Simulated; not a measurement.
# Cd3Br, PBE: a self-consistent calculation at fixed positions

Program: an electronic-structure code (development build), plane waves with its own PAW datasets. The cell is a known structure type with other elements put in, at an estimated volume, with no exact symmetry. It was generated, and needn't be a real material.

## Input

Lengths are in Å, energies in eV and positions fractional. Keys for the starting density, mixing and convergence are left out.

```yaml
crystal:
  lattice:
    - [4.43616602, 0.01068386, 0.00809598]
    - [0.01068386, 4.44804053, 0.00916188]
    - [0.00809598, 0.00916188, 4.44979106]
  atoms:
    - { symbol: Cd, position: [0.989778, 0.491929, 0.499703] }
    - { symbol: Cd, position: [0.50216, 0.991314, 0.499041] }
    - { symbol: Cd, position: [0.503927, 0.500482, 0.983926] }
    - { symbol: Br, position: [0.007333, 0.001706, 0.993856] }
kpoints:
  mp_grid: { grid: [4, 4, 4], shift: [0.5, 0.0, 0.0] }
magnetization:
  spin_polarized: false
scf:
  occupations: { method: fermi_dirac, width: 0.0578 }
hamiltonian:
  pseudopotentials: { kind: paw }
  xc: pbe
basis:
  ecutwfc: 420
```

## Result

- Free energy: -27546.1163 eV per cell, -6886.5291 eV per atom (its zero depends on the PAW datasets)
- Energy extrapolated to zero smearing: -27546.1081 eV per cell
- Valence electrons: 67
- k-points at the start of the run: 32
- Spin: not polarised

Electrons near each atom are the smooth valence density's integral over a sphere (radii in Å: Cd 1.40, Br 1.40). The spheres may overlap, only waves up to 11 Å⁻¹ are summed, and the values aren't ionic charges.

| Atom | Electrons |
|---|---|
| Cd 1 | 18.69 |
| Cd 2 | 18.72 |
| Cd 3 | 18.71 |
| Br 4 | 6.07 |

Long-wave Fourier components of the smooth valence density, as its integral over the cell times exp(-iG·r), in electrons:

| h k l | d, Å | Re | Im |
|---|---|---|---|
| 0 0 1 | 4.450 | -11.9 | 1.70 |
| 0 1 0 | 4.448 | -11.8 | 0.07 |
| 1 0 0 | 4.436 | -11.8 | 1.47 |
| 0 1 1 | 3.152 | -10.7 | -1.38 |
| 1 1 0 | 3.149 | -10.6 | -2.72 |
| 1 0 1 | 3.147 | -10.6 | -2.11 |
| 0 1 -1 | 3.139 | -10.7 | 1.29 |
| 1 0 -1 | 3.136 | -10.6 | 0.34 |
| 1 -1 0 | 3.134 | -10.7 | 0.34 |
| 1 1 1 | 2.577 | 37.9 | 2.79 |
| 1 1 -1 | 2.564 | 37.6 | 0.03 |
| 1 -1 -1 | 2.562 | 37.7 | -2.35 |
| 1 -1 1 | 2.562 | 37.7 | 0.39 |
| 0 0 2 | 2.225 | 32.3 | 2.35 |

This state isn't known to be the ground state.
